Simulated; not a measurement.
# IrCs2Cl6, LDA +U with spin-orbit coupling: a self-consistent calculation at fixed positions

Program: an electronic-structure code (development build), plane waves with its own PAW datasets. The cell is a known structure type with other elements put in, at an estimated volume. It was generated, and needn't be a real material.

## Input

Lengths are in Å, energies in eV and positions fractional. Keys for the starting density, mixing and convergence are left out.

```yaml
crystal:
  lattice:
    - [0.0, 5.3157784, 5.3157784]
    - [5.3157784, 0.0, 5.3157784]
    - [5.3157784, 5.3157784, 0.0]
  atoms:
    - { symbol: Ir, position: [0.0, 0.0, 0.0] }
    - { symbol: Cs, position: [0.25, 0.25, 0.25] }
    - { symbol: Cs, position: [0.75, 0.75, 0.75] }
    - { symbol: Cl, position: [0.783046186, 0.216953814, 0.216953814] }
    - { symbol: Cl, position: [0.216953814, 0.783046186, 0.783046186] }
    - { symbol: Cl, position: [0.216953814, 0.783046186, 0.216953814] }
    - { symbol: Cl, position: [0.783046186, 0.216953814, 0.783046186] }
    - { symbol: Cl, position: [0.216953814, 0.216953814, 0.783046186] }
    - { symbol: Cl, position: [0.783046186, 0.783046186, 0.216953814] }
kpoints:
  mp_grid: { grid: [3, 3, 3], shift: [0.0, 0.0, 0.0] }
magnetization:
  noncollinear: true
  spin_orbit: true
scf:
  occupations: { method: fermi_dirac }
hamiltonian:
  pseudopotentials: { kind: paw_fr }
  xc: lda
  hubbard:
    projectors: all-electron-ortho-atomic
    sites: [{ species: Ir, l: d, u: 1.92, j: 0.46 }]
basis:
  ecutwfc: 420
```

## Result

- Free energy: -28986.5221 eV per cell, -3220.7247 eV per atom (its zero depends on the PAW datasets)
- Energy extrapolated to zero smearing: -28986.4519 eV per cell
- Valence electrons: 77
- k-points at the start of the run: 4
- Spin: spinor wavefunctions, with every site's spin moment under 0.01 μB

Electrons near each atom are the smooth valence density's integral over a sphere (radii in Å: Ir 1.40, Cs 1.40, Cl 1.28). The spheres may overlap, only waves up to 11 Å⁻¹ are summed, and the values aren't ionic charges.

| Atom | Electrons |
|---|---|
| Ir 1 | 16.18 |
| Cs 2 | 6.65 |
| Cs 3 | 6.65 |
| Cl 4 | 6.22 |
| Cl 5 | 6.22 |
| Cl 6 | 6.22 |
| Cl 7 | 6.22 |
| Cl 8 | 6.22 |
| Cl 9 | 6.22 |

Eigenvalues of the Hubbard occupation matrices (spin and orbital together):

- Ir 1 5d: 0.52 0.52 0.52 0.52 0.71 0.71 0.99 0.99 0.99 0.99

Long-wave Fourier components of the smooth valence density, as its integral over the cell times exp(-iG·r), in electrons:

| h k l | d, Å | Re | Im |
|---|---|---|---|
| 0 0 1 | 6.138 | 22.0 | 0.00 |
| 0 1 0 | 6.138 | 22.0 | 0.00 |
| 1 0 0 | 6.138 | 22.0 | 0.00 |
| 1 1 1 | 6.138 | 22.0 | 0.00 |
| 0 1 1 | 5.316 | 14.1 | 0.00 |
| 1 0 1 | 5.316 | 14.1 | 0.00 |
| 1 1 0 | 5.316 | 14.1 | 0.00 |
| 0 1 -1 | 3.759 | 12.8 | 0.00 |
| 1 0 -1 | 3.759 | 12.8 | 0.00 |
| 1 1 2 | 3.759 | 12.8 | 0.00 |
| 1 2 1 | 3.759 | 12.8 | 0.00 |
| 1 -1 0 | 3.759 | 12.8 | 0.00 |
| 2 1 1 | 3.759 | 12.8 | 0.00 |
| 0 1 2 | 3.205 | 9.04 | 0.00 |

A later search on this cell and these settings reached a lower state, so the state above isn't the ground state.
